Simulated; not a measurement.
# MoSi, a composed functional: a self-consistent calculation at fixed positions

Program: an electronic-structure code (development build), plane waves with its own PAW datasets. The cell is a known structure type with other elements put in, at an estimated volume. It was generated, and needn't be a real material.

## Input

Lengths are in Å, energies in eV and positions fractional. Keys for the starting density, mixing and convergence are left out.

```yaml
crystal:
  lattice:
    - [0.0, 2.4570673, 2.4570673]
    - [2.4570673, 0.0, 2.4570673]
    - [2.4570673, 2.4570673, 0.0]
  atoms:
    - { symbol: Mo, position: [0.0, 0.0, 0.0] }
    - { symbol: Si, position: [0.25, 0.25, 0.25] }
kpoints:
  mp_grid: { grid: [4, 4, 4], shift: [0, 0, 0] }
magnetization:
  spin_polarized: false
scf:
  occupations: { method: fermi_dirac, width: 0.0252 }
hamiltonian:
  pseudopotentials: { kind: paw }
  xc: { exchange: pbesol, correlation: pbesol, exx: { coeff: 0.143 } }
basis:
  ecutwfc: 420
```

## Result

The hybrid ran on the mesh above. Its free energy and density were then corrected to a 6×6×6 mesh, by adding the change that a PBEsol run showed between the two meshes.

- Free energy: -5527.5150 eV per cell, -2763.7575 eV per atom (its zero depends on the PAW datasets)
- Valence electrons: 18
- k-points at the start of the run: 8
- Spin: not polarised

Electrons near each atom are the smooth valence density's integral over a sphere (radii in Å: Mo 1.40, Si 1.40). The spheres may overlap, only waves up to 11 Å⁻¹ are summed, and the values aren't ionic charges.

| Atom | Electrons |
|---|---|
| Mo 1 | 13.57 |
| Si 2 | 5.18 |

Long-wave Fourier components of the smooth valence density, as its integral over the cell times exp(-iG·r), in electrons:

| h k l | d, Å | Re | Im |
|---|---|---|---|
| 0 0 1 | 2.837 | 7.30 | -0.96 |
| 0 1 0 | 2.837 | 7.30 | -0.96 |
| 1 0 0 | 2.837 | 7.30 | -0.96 |
| 1 1 1 | 2.837 | 7.30 | 0.96 |
| 0 1 1 | 2.457 | 5.56 | 0.00 |
| 1 0 1 | 2.457 | 5.56 | 0.00 |
| 1 1 0 | 2.457 | 5.56 | 0.00 |
| 0 1 -1 | 1.737 | 3.16 | 0.00 |
| 1 0 -1 | 1.737 | 3.16 | 0.00 |
| 1 1 2 | 1.737 | 3.16 | 0.00 |
| 1 -1 0 | 1.737 | 3.16 | 0.00 |
| 1 2 1 | 1.737 | 3.16 | 0.00 |
| 2 1 1 | 1.737 | 3.16 | 0.00 |
| 0 1 2 | 1.482 | 2.07 | -0.25 |

This state isn't known to be the ground state.
